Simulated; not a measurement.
# I4Nb4Te4, r2SCAN: a self-consistent calculation at fixed positions

Program: an electronic-structure code (development build), plane waves with its own PAW datasets. The cell is disordered. It was generated, and needn't be a real material.

## Input

Lengths are in Å, energies in eV and positions fractional. Keys for the starting density, mixing and convergence are left out.

```yaml
crystal:
  lattice:
    - [6.645642, -1.670955, 0.074418]
    - [-0.438799, 6.407598, -2.13856]
    - [1.472362, -0.547046, 8.5167]
  atoms:
    - { symbol: I, position: [0.08521, 0.306947, 0.267321] }
    - { symbol: I, position: [0.968973, 0.828032, 0.093966] }
    - { symbol: I, position: [0.647094, 0.071732, 0.25337] }
    - { symbol: I, position: [0.608642, 0.573152, 0.781948] }
    - { symbol: Nb, position: [0.131091, 0.413316, 0.897335] }
    - { symbol: Nb, position: [0.362371, 0.083295, 0.589111] }
    - { symbol: Nb, position: [0.624896, 0.537847, 0.273446] }
    - { symbol: Nb, position: [0.864831, 0.153541, 0.57046] }
    - { symbol: Te, position: [0.946509, 0.705216, 0.536164] }
    - { symbol: Te, position: [0.272031, 0.733332, 0.243059] }
    - { symbol: Te, position: [0.294625, 0.569414, 0.58418] }
    - { symbol: Te, position: [0.418766, 0.168725, 0.961046] }
kpoints:
  mp_grid: { grid: [3, 3, 3], shift: [0.0, 0.0, 0.0] }
magnetization:
  spin_polarized: false
scf:
  occupations: { method: fermi_dirac }
  lower_state_search: "off"
hamiltonian:
  pseudopotentials: { kind: paw }
  xc: r2scan
basis:
  ecutwfc: 500
```

## Result

- Free energy: -76333.6260 eV per cell, -6361.1355 eV per atom (its zero depends on the PAW datasets)
- Energy extrapolated to zero smearing: -76333.3935 eV per cell
- Valence electrons: 184
- k-points at the start of the run: 14
- Spin: not polarised

Electrons near each atom are the smooth valence density's integral over a sphere (radii in Å: I 1.40, Nb 1.40, Te 1.40). The spheres may overlap, only waves up to 11 Å⁻¹ are summed, and the values aren't ionic charges.

| Atom | Electrons |
|---|---|
| I 1 | 15.22 |
| I 2 | 15.18 |
| I 3 | 15.16 |
| I 4 | 15.07 |
| Nb 5 | 10.92 |
| Nb 6 | 10.92 |
| Nb 7 | 10.91 |
| Nb 8 | 10.89 |
| Te 9 | 14.12 |
| Te 10 | 14.17 |
| Te 11 | 14.08 |
| Te 12 | 14.05 |

Long-wave Fourier components of the smooth valence density, as its integral over the cell times exp(-iG·r), in electrons:

| h k l | d, Å | Re | Im |
|---|---|---|---|
| 0 0 1 | 7.974 | -10.7 | -18.0 |
| 1 0 0 | 6.518 | 1.85 | -13.4 |
| 0 1 0 | 6.063 | -13.3 | 2.69 |
| 0 1 -1 | 5.914 | 0.99 | 8.84 |
| 1 0 1 | 5.279 | -2.62 | -14.1 |
| 1 -1 1 | 5.253 | 21.0 | 4.31 |
| 1 -1 0 | 5.114 | 1.00 | 0.60 |
| 1 0 -1 | 4.842 | -8.96 | 8.05 |
| 0 1 1 | 4.179 | 8.01 | -21.1 |
| 0 1 -2 | 4.034 | -3.63 | 15.6 |
| 0 0 2 | 3.987 | -13.0 | -17.6 |
| 1 1 0 | 3.976 | -4.17 | 19.7 |
| 1 -1 2 | 3.901 | -5.86 | -24.7 |
| 1 1 -1 | 3.834 | -18.5 | 10.2 |

This state isn't known to be the ground state.
